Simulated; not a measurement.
# K2Li2Se2, r2SCAN: a self-consistent calculation at fixed positions

Program: an electronic-structure code (development build), plane waves with its own PAW datasets. The cell is a known structure type with other elements put in, at an estimated volume. It was generated, and needn't be a real material.

## Input

Lengths are in Å, energies in eV and positions fractional. Keys for the starting density, mixing and convergence are left out.

```yaml
crystal:
  lattice:
    - [2.708888, 4.691928, 0.0]
    - [-2.708888, 4.691928, 0.0]
    - [0.0, 0.0, 8.897696]
  atoms:
    - { symbol: K, position: [0.0, 0.0, 0.0] }
    - { symbol: K, position: [0.0, 0.0, 0.5] }
    - { symbol: Li, position: [0.6667, 0.6666, 0.25] }
    - { symbol: Li, position: [0.3334, 0.3333, 0.75] }
    - { symbol: Se, position: [0.3333, 0.3334, 0.25] }
    - { symbol: Se, position: [0.6666, 0.6667, 0.75] }
kpoints:
  mp_grid: { grid: [4, 4, 2], shift: [0.0, 0.0, 0.0] }
magnetization:
  spin_polarized: false
scf:
  occupations: { method: fermi_dirac, width: 0.0403 }
  lower_state_search: "off"
hamiltonian:
  pseudopotentials: { kind: paw }
  xc: r2scan
basis:
  ecutwfc: 500
```

## Result

- Free energy: -14457.5187 eV per cell, -2409.5864 eV per atom (its zero depends on the PAW datasets)
- Energy extrapolated to zero smearing: -14457.5187 eV per cell
- Valence electrons: 56
- k-points at the start of the run: 14
- Spin: not polarised

Electrons near each atom are the smooth valence density's integral over a sphere (radii in Å: K 1.40, Li 1.40, Se 1.40). The spheres may overlap, only waves up to 11 Å⁻¹ are summed, and the values aren't ionic charges.

| Atom | Electrons |
|---|---|
| K 1 | 7.78 |
| K 2 | 7.78 |
| Li 3 | 2.24 |
| Li 4 | 2.24 |
| Se 5 | 14.91 |
| Se 6 | 14.91 |

Long-wave Fourier components of the smooth valence density, as the integral over the cell of the density times exp(-iG·r), in electrons:

| h k l | d, Å | Re | Im |
|---|---|---|---|
| 0 1 0 | 4.692 | -2.47 | 0.00 |
| 1 0 0 | 4.692 | -2.47 | 0.00 |
| 1 1 0 | 4.692 | -2.46 | 0.00 |
| 0 0 2 | 4.449 | -18.0 | 0.00 |
| 0 1 1 | 4.150 | -19.2 | 0.01 |
| 0 1 -1 | 4.150 | 19.2 | -0.01 |
| 1 0 1 | 4.150 | -19.2 | -0.01 |
| 1 0 -1 | 4.150 | 19.2 | 0.01 |
| 1 1 1 | 4.150 | 19.2 | 0.00 |
| 1 1 -1 | 4.150 | -19.2 | 0.00 |
| 0 1 2 | 3.228 | 24.0 | 0.00 |
| 0 1 -2 | 3.228 | 24.0 | 0.00 |
| 1 0 2 | 3.228 | 24.0 | 0.00 |
| 1 0 -2 | 3.228 | 24.0 | 0.00 |

This state isn't known to be the ground state.
